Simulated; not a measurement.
# SrTiI3, PBE: a self-consistent calculation at fixed positions

Program: an electronic-structure code (development build), plane waves with its own PAW datasets. The cell is a known structure type with other elements put in, then strained and with its atoms displaced. It was generated, and needn't be a real material.

## Input

Lengths are in Å, energies in eV and positions fractional. Keys for the starting density, mixing and convergence are left out.

```yaml
crystal:
  lattice:
    - [5.432917, -0.030163, 0.090837]
    - [-0.030163, 5.353512, 0.140227]
    - [0.090837, 0.140227, 5.208361]
  atoms:
    - { symbol: Sr, position: [0.483042, 0.493642, 0.481091] }
    - { symbol: Ti, position: [0.997274, 0.979178, 0.000722] }
    - { symbol: I, position: [0.491279, 0.005791, 0.005048] }
    - { symbol: I, position: [0.002368, 0.498296, 0.01233] }
    - { symbol: I, position: [0.996672, 0.988436, 0.498886] }
kpoints:
  mp_grid: { grid: [4, 4, 4], shift: [0.0, 0.5, 0.0] }
magnetization:
  spin_polarized: false
scf:
  occupations: { method: fermi_dirac }
  lower_state_search: "off"
hamiltonian:
  pseudopotentials: { kind: paw }
  xc: pbe
basis:
  ecutwfc: 420
```

## Result

- Free energy: -28585.1182 eV per cell, -5717.0236 eV per atom (its zero depends on the PAW datasets)
- Energy extrapolated to zero smearing: -28585.0216 eV per cell
- Valence electrons: 73
- k-points at the start of the run: 32
- Spin: not polarised

Electrons near each atom are the smooth valence density's integral over a sphere (radii in Å: Sr 1.40, Ti 1.40, I 1.40). The spheres may overlap, only waves up to 11 Å⁻¹ are summed, and the values aren't ionic charges.

| Atom | Electrons |
|---|---|
| Sr 1 | 7.92 |
| Ti 2 | 11.20 |
| I 3 | 15.21 |
| I 4 | 15.23 |
| I 5 | 15.25 |

Long-wave Fourier components of the smooth valence density, as its integral over the cell times exp(-iG·r), in electrons:

| h k l | d, Å | Re | Im |
|---|---|---|---|
| 1 0 0 | 5.430 | 17.1 | -1.31 |
| 0 1 0 | 5.348 | 16.8 | 1.39 |
| 0 0 1 | 5.201 | 16.8 | -2.54 |
| 1 -1 0 | 3.834 | 2.31 | -2.04 |
| 0 1 1 | 3.832 | 2.23 | 1.07 |
| 1 0 1 | 3.823 | 2.14 | -0.31 |
| 1 1 0 | 3.786 | 2.10 | 3.09 |
| 1 0 -1 | 3.693 | 2.25 | -0.35 |
| 0 1 -1 | 3.633 | 2.16 | -1.15 |
| 1 1 1 | 3.155 | -28.7 | -0.23 |
| 1 -1 -1 | 3.107 | -28.4 | -1.80 |
| 1 -1 1 | 3.066 | -28.0 | -0.88 |
| 1 1 -1 | 2.975 | -27.3 | -1.10 |
| 2 0 0 | 2.715 | 38.3 | 2.20 |

This state isn't known to be the ground state.
